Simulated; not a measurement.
# Cu2Sc2O4, r2SCAN: a self-consistent calculation at fixed positions

Program: an electronic-structure code (development build), plane waves with its own PAW datasets. The cell matches entry 4000157 of the Crystallography Open Database, at 0.967 times its volume per atom.

## Input

Lengths are in Å, energies in eV and positions fractional. Keys for the starting density, mixing and convergence are left out.

```yaml
crystal:
  lattice:
    - [3.18092585, 0.0, 0.0]
    - [-1.59046292, 2.75476506, 0.0]
    - [0.0, 0.0, 11.28351926]
  atoms:
    - { symbol: Cu, position: [0.3333, 0.6667, 0.25] }
    - { symbol: Cu, position: [0.6666, 0.3333, 0.75] }
    - { symbol: Sc, position: [0.0, 0.0, 0.0] }
    - { symbol: Sc, position: [0.0, 0.0, 0.5] }
    - { symbol: O, position: [0.3333, 0.6667, 0.08941] }
    - { symbol: O, position: [0.6666, 0.3333, 0.58941] }
    - { symbol: O, position: [0.3333, 0.6667, 0.41059] }
    - { symbol: O, position: [0.6667, 0.3334, 0.91059] }
kpoints:
  mp_grid: { grid: [6, 6, 2], shift: [0.0, 0.0, 0.0] }
magnetization:
  spin_polarized: false
scf:
  occupations: { method: fermi_dirac }
hamiltonian:
  pseudopotentials: { kind: paw }
  xc: r2scan
basis:
  ecutwfc: 500
```

## Result

- Free energy: -19828.3247 eV per cell, -2478.5406 eV per atom (its zero depends on the PAW datasets)
- Energy extrapolated to zero smearing: -19828.3247 eV per cell
- Valence electrons: 84
- k-points at the start of the run: 40
- Spin: not polarised

Electrons near each atom are the smooth valence density's integral over a sphere (radii in Å: Cu 1.40, Sc 1.40, O 0.95). The spheres may overlap, only waves up to 11 Å⁻¹ are summed, and the values aren't ionic charges.

| Atom | Electrons |
|---|---|
| Cu 1 | 19.14 |
| Cu 2 | 19.14 |
| Sc 3 | 10.05 |
| Sc 4 | 10.05 |
| O 5 | 5.84 |
| O 6 | 5.84 |
| O 7 | 5.84 |
| O 8 | 5.84 |

Long-wave Fourier components of the smooth valence density, as its integral over the cell times exp(-iG·r), in electrons:

| h k l | d, Å | Re | Im |
|---|---|---|---|
| 0 0 2 | 5.642 | -7.13 | 0.00 |
| 0 0 4 | 2.821 | 29.6 | 0.00 |
| 0 1 0 | 2.755 | -10.9 | 0.00 |
| 1 0 0 | 2.755 | -10.9 | -0.01 |
| 1 -1 0 | 2.755 | -10.9 | -0.01 |
| 0 1 1 | 2.676 | 31.5 | 0.00 |
| 0 1 -1 | 2.676 | -31.5 | 0.00 |
| 1 0 1 | 2.676 | -31.5 | -0.01 |
| 1 0 -1 | 2.676 | 31.5 | 0.01 |
| 1 -1 1 | 2.676 | 31.5 | 0.01 |
| 1 -1 -1 | 2.676 | -31.5 | -0.01 |
| 0 1 2 | 2.475 | 20.3 | 0.00 |
| 0 1 -2 | 2.475 | 20.3 | 0.00 |
| 1 0 2 | 2.475 | 20.3 | 0.01 |

This state isn't known to be the ground state.
